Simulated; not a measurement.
# Cs2NaVCl6, a composed functional: a self-consistent calculation at fixed positions

Program: an electronic-structure code (development build), plane waves with its own PAW datasets. The cell is strained, with displaced atoms. It was generated, and needn't be a real material.

## Input

Lengths are in Å, energies in eV and positions fractional. Keys for the starting density, mixing and convergence are left out.

```yaml
crystal:
  lattice:
    - [0.024519, 5.233716, 5.234013]
    - [5.336547, 0.00406, 5.254472]
    - [5.294781, 5.212409, 0.045826]
  atoms:
    - { symbol: Cs, position: [0.26093, 0.24791, 0.248303] }
    - { symbol: Cs, position: [0.755412, 0.722481, 0.764647] }
    - { symbol: Na, position: [0.468203, 0.498144, 0.522841] }
    - { symbol: V, position: [0.004916, 0.968439, 0.003727] }
    - { symbol: Cl, position: [0.252017, 0.775968, 0.749215] }
    - { symbol: Cl, position: [0.764009, 0.242447, 0.775511] }
    - { symbol: Cl, position: [0.758922, 0.238752, 0.241984] }
    - { symbol: Cl, position: [0.257662, 0.761527, 0.234415] }
    - { symbol: Cl, position: [0.799994, 0.78182, 0.204793] }
    - { symbol: Cl, position: [0.24265, 0.248854, 0.752614] }
kpoints:
  mp_grid: { grid: [3, 3, 3], shift: [0.5, 0.0, 0.5] }
magnetization:
  spin_polarized: false
scf:
  occupations: { method: cold, width: 0.021 }
  lower_state_search: "off"
hamiltonian:
  pseudopotentials: { kind: paw }
  xc:
    exchange: { pbe: { weight: 1.0, kappa: 1.07, mu: 0.2264 } }
    correlation: pbe
basis:
  ecutwfc: 420
```

## Result

- Free energy: -22282.8021 eV per cell, -2228.2802 eV per atom (its zero depends on the PAW datasets)
- Energy extrapolated to zero smearing: -22282.8023 eV per cell
- Valence electrons: 82
- k-points at the start of the run: 14
- Spin: not polarised

Electrons near each atom are the smooth valence density's integral over a sphere (radii in Å: Cs 1.40, Na 1.40, V 1.40, Cl 1.28). The spheres may overlap, only waves up to 11 Å⁻¹ are summed, and the values aren't ionic charges.

| Atom | Electrons |
|---|---|
| Cs 1 | 6.69 |
| Cs 2 | 6.69 |
| Na 3 | 8.32 |
| V 4 | 12.16 |
| Cl 5 | 6.25 |
| Cl 6 | 6.23 |
| Cl 7 | 6.21 |
| Cl 8 | 6.23 |
| Cl 9 | 6.37 |
| Cl 10 | 6.24 |

Long-wave Fourier components of the smooth valence density, as the integral over the cell of the density times exp(-iG·r), in electrons:

| h k l | d, Å | Re | Im |
|---|---|---|---|
| 1 1 1 | 6.089 | 7.79 | 0.47 |
| 0 1 0 | 6.082 | 5.30 | 1.60 |
| 1 0 0 | 6.051 | 5.75 | -2.33 |
| 0 0 1 | 6.018 | 7.53 | 1.14 |
| 0 1 1 | 5.303 | 17.7 | 0.37 |
| 1 1 0 | 5.221 | 18.4 | 3.67 |
| 1 0 1 | 5.221 | 18.0 | 2.01 |
| 1 2 1 | 3.744 | 16.0 | 6.09 |
| 1 -1 0 | 3.727 | 15.5 | -1.95 |
| 1 1 2 | 3.714 | 16.2 | 2.11 |
| 2 1 1 | 3.701 | 16.3 | 5.42 |
| 1 0 -1 | 3.697 | 16.2 | 4.80 |
| 0 1 -1 | 3.683 | 16.0 | 5.50 |
| 0 2 1 | 3.201 | 0.35 | 4.18 |

This state isn't known to be the ground state.
